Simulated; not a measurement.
# PbNaF6, a composed functional: a self-consistent calculation at fixed positions

Program: an electronic-structure code (development build), plane waves with its own PAW datasets. The cell is a known structure type with other elements put in, then strained and with its atoms displaced. It was generated, and needn't be a real material.

## Input

Lengths are in Å, energies in eV and positions fractional. Keys for the starting density, mixing and convergence are left out.

```yaml
crystal:
  lattice:
    - [5.620554, 0.001428, 0.003309]
    - [-2.80904, 4.864558, -0.002375]
    - [0.002234, -3.24428, 5.190011]
  atoms:
    - { symbol: Pb, position: [0.007337, 0.001319, 0.991817] }
    - { symbol: Na, position: [0.501779, 0.004908, 0.501723] }
    - { symbol: F, position: [0.398508, 0.205393, 0.239528] }
    - { symbol: F, position: [0.026969, 0.414579, 0.245508] }
    - { symbol: F, position: [0.822422, 0.844598, 0.247476] }
    - { symbol: F, position: [0.580648, 0.791317, 0.76658] }
    - { symbol: F, position: [0.959348, 0.56756, 0.751869] }
    - { symbol: F, position: [0.201775, 0.173808, 0.768378] }
kpoints:
  mp_grid: { grid: [4, 4, 4], shift: [0.0, 0.0, 0.5] }
magnetization:
  spin_polarized: false
scf:
  occupations: { method: cold, width: 0.1603 }
  lower_state_search: "off"
hamiltonian:
  pseudopotentials: { kind: paw }
  xc: { exchange: r2scan, correlation: pbe }
basis:
  ecutwfc: 500
```

## Result

- Free energy: -18263.7280 eV per cell, -2282.9660 eV per atom (its zero depends on the PAW datasets)
- Energy extrapolated to zero smearing: -18263.7607 eV per cell
- Valence electrons: 65
- k-points at the start of the run: 32
- Spin: not polarised

Electrons near each atom are the smooth valence density's integral over a sphere (radii in Å: Pb 1.40, Na 1.40, F 0.96). The spheres may overlap, only waves up to 11 Å⁻¹ are summed, and the values aren't ionic charges.

| Atom | Electrons |
|---|---|
| Pb 1 | 12.10 |
| Na 2 | 8.11 |
| F 3 | 6.65 |
| F 4 | 6.66 |
| F 5 | 6.61 |
| F 6 | 6.61 |
| F 7 | 6.67 |
| F 8 | 6.68 |

Long-wave Fourier components of the smooth valence density, as its integral over the cell times exp(-iG·r), in electrons:

| h k l | d, Å | Re | Im |
|---|---|---|---|
| 0 0 1 | 5.189 | 5.03 | 0.58 |
| 1 0 0 | 4.647 | 8.96 | -0.92 |
| 0 1 -1 | 4.644 | 10.2 | 0.29 |
| 1 -1 0 | 4.643 | 9.06 | -0.43 |
| 1 -1 1 | 4.128 | 15.7 | -0.44 |
| 1 0 -1 | 4.126 | 14.1 | -0.04 |
| 0 1 0 | 4.125 | 15.3 | -1.28 |
| 1 0 1 | 3.041 | 15.7 | -1.82 |
| 0 1 -2 | 3.040 | 16.2 | -0.80 |
| 1 -1 -1 | 3.038 | 16.6 | 0.44 |
| 2 -1 0 | 2.810 | 1.18 | -1.95 |
| 1 1 -1 | 2.810 | -0.39 | -0.66 |
| 1 -2 1 | 2.809 | -2.62 | 1.13 |
| 1 -1 2 | 2.624 | -6.08 | 1.57 |

This state isn't known to be the ground state.
